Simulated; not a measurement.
# Sr3In2Cl2O5, r2SCAN: a self-consistent calculation at fixed positions

Program: an electronic-structure code (development build), plane waves with its own PAW datasets. The cell is a known structure type with other elements put in, then strained and with its atoms displaced. It was generated, and needn't be a real material.

## Input

Lengths are in Å, energies in eV and positions fractional. Keys for the starting density, mixing and convergence are left out.

```yaml
crystal:
  lattice:
    - [-0.011987, 4.292316, -0.008874]
    - [4.228813, -0.011987, -0.003025]
    - [2.117314, 2.166276, -12.484783]
  atoms:
    - { symbol: Sr, position: [0.494645, 0.478518, 0.01037] }
    - { symbol: Sr, position: [0.428653, 0.325124, 0.314912] }
    - { symbol: Sr, position: [0.645411, 0.674621, 0.668303] }
    - { symbol: In, position: [0.062802, 0.102181, 0.840891] }
    - { symbol: In, position: [0.918143, 0.852765, 0.164577] }
    - { symbol: Cl, position: [0.185324, 0.26125, 0.588105] }
    - { symbol: Cl, position: [0.730072, 0.803466, 0.407493] }
    - { symbol: O, position: [0.663136, 0.11214, 0.79979] }
    - { symbol: O, position: [0.094809, 0.601011, 0.812553] }
    - { symbol: O, position: [0.414783, 0.829025, 0.211293] }
    - { symbol: O, position: [0.895602, 0.403272, 0.183672] }
    - { symbol: O, position: [0.942015, 0.968801, 0.9943] }
kpoints:
  mp_grid: { grid: [4, 4, 2], shift: [0.0, 0.5, 0.0] }
magnetization:
  spin_polarized: false
scf:
  occupations: { method: fermi_dirac, width: 0.0299 }
  lower_state_search: "off"
hamiltonian:
  pseudopotentials: { kind: paw }
  xc: r2scan
basis:
  ecutwfc: 500
```

## Result

- Free energy: -26912.7838 eV per cell, -2242.7320 eV per atom (its zero depends on the PAW datasets)
- Energy extrapolated to zero smearing: -26912.7838 eV per cell
- Valence electrons: 100
- k-points at the start of the run: 16
- Spin: not polarised

Electrons near each atom are the smooth valence density's integral over a sphere (radii in Å: Sr 1.40, In 1.40, Cl 1.28, O 0.95). The spheres may overlap, only waves up to 11 Å⁻¹ are summed, and the values aren't ionic charges.

| Atom | Electrons |
|---|---|
| Sr 1 | 7.89 |
| Sr 2 | 8.13 |
| Sr 3 | 7.95 |
| In 4 | 12.03 |
| In 5 | 11.79 |
| Cl 6 | 6.25 |
| Cl 7 | 6.28 |
| O 8 | 5.72 |
| O 9 | 5.65 |
| O 10 | 5.68 |
| O 11 | 5.76 |
| O 12 | 5.72 |

Long-wave Fourier components of the smooth valence density, as its integral over the cell times exp(-iG·r), in electrons:

| h k l | d, Å | Re | Im |
|---|---|---|---|
| 0 0 1 | 12.479 | 16.6 | -1.20 |
| 0 0 2 | 6.239 | -18.6 | -0.53 |
| 1 0 1 | 4.233 | 16.1 | 7.72 |
| 1 0 0 | 4.227 | 8.57 | 7.49 |
| 0 1 1 | 4.170 | 14.2 | 3.35 |
| 0 1 0 | 4.168 | 5.62 | 3.14 |
| 0 0 3 | 4.160 | -11.7 | 2.75 |
| 1 0 2 | 3.821 | 3.64 | -1.85 |
| 1 0 -1 | 3.808 | 7.96 | -4.37 |
| 0 1 2 | 3.772 | 8.64 | 4.43 |
| 0 1 -1 | 3.768 | -2.26 | -1.58 |
| 1 0 3 | 3.261 | -13.5 | 1.92 |
| 1 0 -2 | 3.248 | -6.02 | -0.34 |
| 0 1 3 | 3.229 | -5.71 | -1.47 |

This state isn't known to be the ground state.
